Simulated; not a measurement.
# Tl2Se4Al2, r2SCAN: a self-consistent calculation at fixed positions

Program: an electronic-structure code (development build), plane waves with its own PAW datasets. The cell is strained, with displaced atoms. It was generated, and needn't be a real material. It carries a charge of +2 e.

## Input

Lengths are in Å, energies in eV and positions fractional. Keys for the starting density, mixing and convergence are left out.

```yaml
crystal:
  lattice:
    - [-0.049371, -0.117487, 6.464201]
    - [4.135868, -4.385415, 3.275883]
    - [4.132097, 4.332273, -3.339352]
  atoms:
    - { symbol: Tl, position: [0.247543, 0.00553, 0.999031] }
    - { symbol: Tl, position: [0.75673, 0.988506, 0.985885] }
    - { symbol: Se, position: [0.660188, 0.498384, 0.82889] }
    - { symbol: Se, position: [0.157271, 0.16981, 0.491017] }
    - { symbol: Se, position: [0.330504, 0.505564, 0.163449] }
    - { symbol: Se, position: [0.841289, 0.827379, 0.503466] }
    - { symbol: Al, position: [0.751578, 0.495584, 0.50411] }
    - { symbol: Al, position: [0.248991, 0.504387, 0.489199] }
kpoints:
  mp_grid: { grid: [4, 3, 3], shift: [0.0, 0.5, 0.5] }
magnetization:
  spin_polarized: false
scf:
  occupations: { method: fermi_dirac }
  lower_state_search: "off"
hamiltonian:
  pseudopotentials: { kind: paw }
  xc: r2scan
total_charge: 2
basis:
  ecutwfc: 500
```

## Result

- Free energy: -45926.8588 eV per cell, -5740.8573 eV per atom (its zero depends on the PAW datasets)
- Energy extrapolated to zero smearing: -45926.7332 eV per cell
- Valence electrons: 94
- k-points at the start of the run: 19
- Spin: not polarised

Electrons near each atom are the smooth valence density's integral over a sphere (radii in Å: Tl 1.40, Se 1.40, Al 1.40). The spheres may overlap, only waves up to 11 Å⁻¹ are summed, and the values aren't ionic charges.

| Atom | Electrons |
|---|---|
| Tl 1 | 11.02 |
| Tl 2 | 11.02 |
| Se 3 | 14.82 |
| Se 4 | 14.78 |
| Se 5 | 14.82 |
| Se 6 | 14.79 |
| Al 7 | 1.82 |
| Al 8 | 1.84 |

Long-wave Fourier components of the smooth valence density, as the integral over the cell of the density times exp(-iG·r), in electrons:

| h k l | d, Å | Re | Im |
|---|---|---|---|
| 0 1 0 | 5.997 | 2.66 | 0.88 |
| 0 0 1 | 5.920 | 3.29 | 0.78 |
| 1 1 -1 | 5.256 | 1.17 | 0.03 |
| 1 0 -1 | 5.130 | 0.98 | 0.17 |
| 1 0 0 | 5.078 | 1.60 | -0.35 |
| 1 1 0 | 5.052 | 1.02 | 0.07 |
| 0 1 -1 | 4.298 | -4.16 | 0.01 |
| 0 1 1 | 4.133 | -5.27 | 0.73 |
| 1 2 -1 | 3.333 | 33.2 | -0.08 |
| 1 1 -2 | 3.328 | -34.7 | 0.91 |
| 1 -1 0 | 3.262 | 35.2 | 0.34 |
| 1 0 -2 | 3.256 | 35.4 | -0.93 |
| 1 2 0 | 3.241 | -36.5 | -0.59 |
| 1 -1 -1 | 3.237 | -32.6 | 0.13 |

This state isn't known to be the ground state.
